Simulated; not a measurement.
# MgBe, r2SCAN: a self-consistent calculation at fixed positions

Program: an electronic-structure code (development build), plane waves with its own PAW datasets. The cell is a known structure type with other elements put in, at an estimated volume. It was generated, and needn't be a real material.

## Input

Lengths are in Å, energies in eV and positions fractional. Keys for the starting density, mixing and convergence are left out.

```yaml
crystal:
  lattice:
    - [3.097248, 0.0, 0.0]
    - [0.0, 3.097248, 0.0]
    - [0.0, 0.0, 3.097248]
  atoms:
    - { symbol: Mg, position: [0.0, 0.0, 0.0] }
    - { symbol: Be, position: [0.5, 0.5, 0.5] }
kpoints:
  mp_grid: { grid: [6, 6, 6], shift: [0.5, 0.5, 0.5] }
magnetization:
  spin_polarized: false
scf:
  occupations: { method: fermi_dirac, width: 0.1056 }
  lower_state_search: "off"
hamiltonian:
  pseudopotentials: { kind: paw }
  xc: r2scan
basis:
  ecutwfc: 500
```

## Result

- Free energy: -2018.9483 eV per cell, -1009.4742 eV per atom (its zero depends on the PAW datasets)
- Energy extrapolated to zero smearing: -2018.9324 eV per cell
- Valence electrons: 12
- k-points at the start of the run: 10
- Spin: not polarised

Electrons near each atom are the smooth valence density's integral over a sphere (radii in Å: Mg 1.40, Be 1.31). The spheres may overlap, only waves up to 11 Å⁻¹ are summed, and the values aren't ionic charges.

| Atom | Electrons |
|---|---|
| Mg 1 | 9.10 |
| Be 2 | 1.60 |

Long-wave Fourier components of the smooth valence density, as its integral over the cell times exp(-iG·r), in electrons:

| h k l | d, Å | Re | Im |
|---|---|---|---|
| 0 0 1 | 3.097 | 6.61 | 0.00 |
| 0 1 0 | 3.097 | 6.61 | 0.00 |
| 1 0 0 | 3.097 | 6.61 | 0.00 |
| 0 1 1 | 2.190 | 6.10 | 0.00 |
| 0 1 -1 | 2.190 | 6.10 | 0.00 |
| 1 0 1 | 2.190 | 6.10 | 0.00 |
| 1 0 -1 | 2.190 | 6.10 | 0.00 |
| 1 1 0 | 2.190 | 6.10 | 0.00 |
| 1 -1 0 | 2.190 | 6.10 | 0.00 |
| 1 1 1 | 1.788 | 5.42 | 0.00 |
| 1 1 -1 | 1.788 | 5.42 | 0.00 |
| 1 -1 1 | 1.788 | 5.42 | 0.00 |
| 1 -1 -1 | 1.788 | 5.42 | 0.00 |
| 0 0 2 | 1.549 | 4.71 | 0.00 |

This state isn't known to be the ground state.
